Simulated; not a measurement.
# Al4Br2La4, r2SCAN: a self-consistent calculation at fixed positions

Program: an electronic-structure code (development build), plane waves with its own PAW datasets. The cell is a known structure type with other elements put in, then strained and with its atoms displaced. It was generated, and needn't be a real material.

## Input

Lengths are in Å, energies in eV and positions fractional. Keys for the starting density, mixing and convergence are left out.

```yaml
crystal:
  lattice:
    - [4.218484, 0.153457, 0.106719]
    - [-1.976344, 3.909094, -0.090775]
    - [0.429752, -0.173981, 17.112734]
  atoms:
    - { symbol: Al, position: [0.646887, 0.300587, 0.997365] }
    - { symbol: Al, position: [0.329318, 0.657481, 0.499619] }
    - { symbol: Al, position: [0.652933, 0.369026, 0.476498] }
    - { symbol: Al, position: [0.327895, 0.692322, 0.989723] }
    - { symbol: Br, position: [0.32936, 0.637041, 0.249188] }
    - { symbol: Br, position: [0.717735, 0.286919, 0.763108] }
    - { symbol: La, position: [0.987539, 0.970819, 0.121519] }
    - { symbol: La, position: [0.993679, 0.016181, 0.611032] }
    - { symbol: La, position: [0.980623, 0.028023, 0.38407] }
    - { symbol: La, position: [0.983666, 0.988103, 0.880903] }
kpoints:
  mp_grid: { grid: [5, 5, 1], shift: [0.0, 0.0, 0.0] }
magnetization:
  spin_polarized: false
scf:
  occupations: { method: fermi_dirac, width: 0.0608 }
  lower_state_search: "off"
hamiltonian:
  pseudopotentials: { kind: paw }
  xc: r2scan
total_charge: 1
basis:
  ecutwfc: 500
```

## Result

- Free energy: -32823.0344 eV per cell, -3282.3034 eV per atom (its zero depends on the PAW datasets)
- Energy extrapolated to zero smearing: -32823.0050 eV per cell
- Valence electrons: 69
- k-points at the start of the run: 13
- Spin: not polarised

Electrons near each atom are the smooth valence density's integral over a sphere (radii in Å: Al 1.40, Br 1.40, La 1.40). The spheres may overlap, only waves up to 11 Å⁻¹ are summed, and the values aren't ionic charges.

| Atom | Electrons |
|---|---|
| Al 1 | 2.21 |
| Al 2 | 2.32 |
| Al 3 | 2.37 |
| Al 4 | 2.24 |
| Br 5 | 6.08 |
| Br 6 | 6.11 |
| La 7 | 8.10 |
| La 8 | 8.12 |
| La 9 | 8.21 |
| La 10 | 8.18 |

Long-wave Fourier components of the smooth valence density, as its integral over the cell times exp(-iG·r), in electrons:

| h k l | d, Å | Re | Im |
|---|---|---|---|
| 0 0 1 | 17.093 | 0.02 | -0.59 |
| 0 0 2 | 8.547 | 1.61 | 2.26 |
| 0 0 3 | 5.698 | -2.98 | 0.38 |
| 0 0 4 | 4.273 | -10.5 | -0.54 |
| 0 1 0 | 3.978 | 17.0 | -0.93 |
| 0 1 -1 | 3.893 | -6.80 | 0.01 |
| 0 1 1 | 3.855 | 7.34 | 3.54 |
| 1 0 0 | 3.832 | 17.0 | 2.17 |
| 1 0 1 | 3.768 | -7.43 | 1.38 |
| 1 0 -1 | 3.711 | 6.45 | -0.65 |
| 0 1 -2 | 3.637 | 1.98 | 1.07 |
| 1 -1 0 | 3.615 | 13.7 | 3.74 |
| 1 -1 1 | 3.576 | 3.87 | -4.30 |
| 0 1 2 | 3.576 | 5.45 | 0.51 |

This state isn't known to be the ground state.
